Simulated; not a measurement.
# Sr2Se2Cu2Cl2, PBE: a self-consistent calculation at fixed positions

Program: an electronic-structure code (development build), plane waves with its own PAW datasets. The cell is a known structure type with other elements put in, at an estimated volume. It was generated, and needn't be a real material.

## Input

Lengths are in Å, energies in eV and positions fractional. Keys for the starting density, mixing and convergence are left out.

```yaml
crystal:
  lattice:
    - [4.3387197, 0.0, 0.0]
    - [0.0, 4.3387197, 0.0]
    - [0.0, 0.0, 9.49670706]
  atoms:
    - { symbol: Sr, position: [0.25, 0.25, 0.1677] }
    - { symbol: Sr, position: [0.75, 0.75, 0.8323] }
    - { symbol: Se, position: [0.25, 0.25, 0.6648] }
    - { symbol: Se, position: [0.75, 0.75, 0.3352] }
    - { symbol: Cu, position: [0.25, 0.75, 0.0], spin: 1, spin_axis: [-0.99109, 0.08964, 0.09849] }
    - { symbol: Cu, position: [0.75, 0.25, 0.0], spin: 1, spin_axis: [-0.21497, 0.58667, -0.78077] }
    - { symbol: Cl, position: [0.25, 0.75, 0.5] }
    - { symbol: Cl, position: [0.75, 0.25, 0.5] }
kpoints:
  mp_grid: { grid: [4, 4, 2], shift: [0.0, 0.0, 0.5] }
magnetization:
  noncollinear: true
  spin_orbit: false
scf:
  occupations: { method: fermi_dirac }
hamiltonian:
  pseudopotentials: { kind: paw }
  xc: pbe
basis:
  ecutwfc: 420
```

## Result

- Free energy: -33433.1332 eV per cell, -4179.1417 eV per atom (its zero depends on the PAW datasets)
- Energy extrapolated to zero smearing: -33433.0151 eV per cell
- Valence electrons: 104
- k-points at the start of the run: 6
- Spin: spinor wavefunctions, with every site's spin moment under 0.01 μB

Electrons near each atom are the smooth valence density's integral over a sphere (radii in Å: Sr 1.40, Se 1.40, Cu 1.40, Cl 1.28). The spheres may overlap, only waves up to 11 Å⁻¹ are summed, and the values aren't ionic charges.

| Atom | Electrons |
|---|---|
| Sr 1 | 8.16 |
| Sr 2 | 8.16 |
| Se 3 | 14.76 |
| Se 4 | 14.76 |
| Cu 5 | 18.48 |
| Cu 6 | 18.48 |
| Cl 7 | 6.17 |
| Cl 8 | 6.17 |

Long-wave Fourier components of the smooth valence density, as its integral over the cell times exp(-iG·r), in electrons:

| h k l | d, Å | Re | Im |
|---|---|---|---|
| 0 0 1 | 9.497 | 17.2 | 0.00 |
| 0 0 2 | 4.748 | 24.5 | 0.00 |
| 0 1 1 | 3.946 | 11.2 | 0.00 |
| 0 1 -1 | 3.946 | -11.2 | 0.00 |
| 1 0 1 | 3.946 | 11.2 | 0.00 |
| 1 0 -1 | 3.946 | -11.2 | 0.00 |
| 0 1 2 | 3.203 | -28.3 | 0.00 |
| 0 1 -2 | 3.203 | 28.3 | 0.00 |
| 1 0 2 | 3.203 | -28.3 | 0.00 |
| 1 0 -2 | 3.203 | 28.3 | 0.00 |
| 0 0 3 | 3.166 | 34.8 | 0.00 |
| 1 1 0 | 3.068 | 5.17 | 0.00 |
| 1 -1 0 | 3.068 | -5.17 | 0.00 |
| 1 1 1 | 2.919 | 28.4 | 0.00 |

This state isn't known to be the ground state.
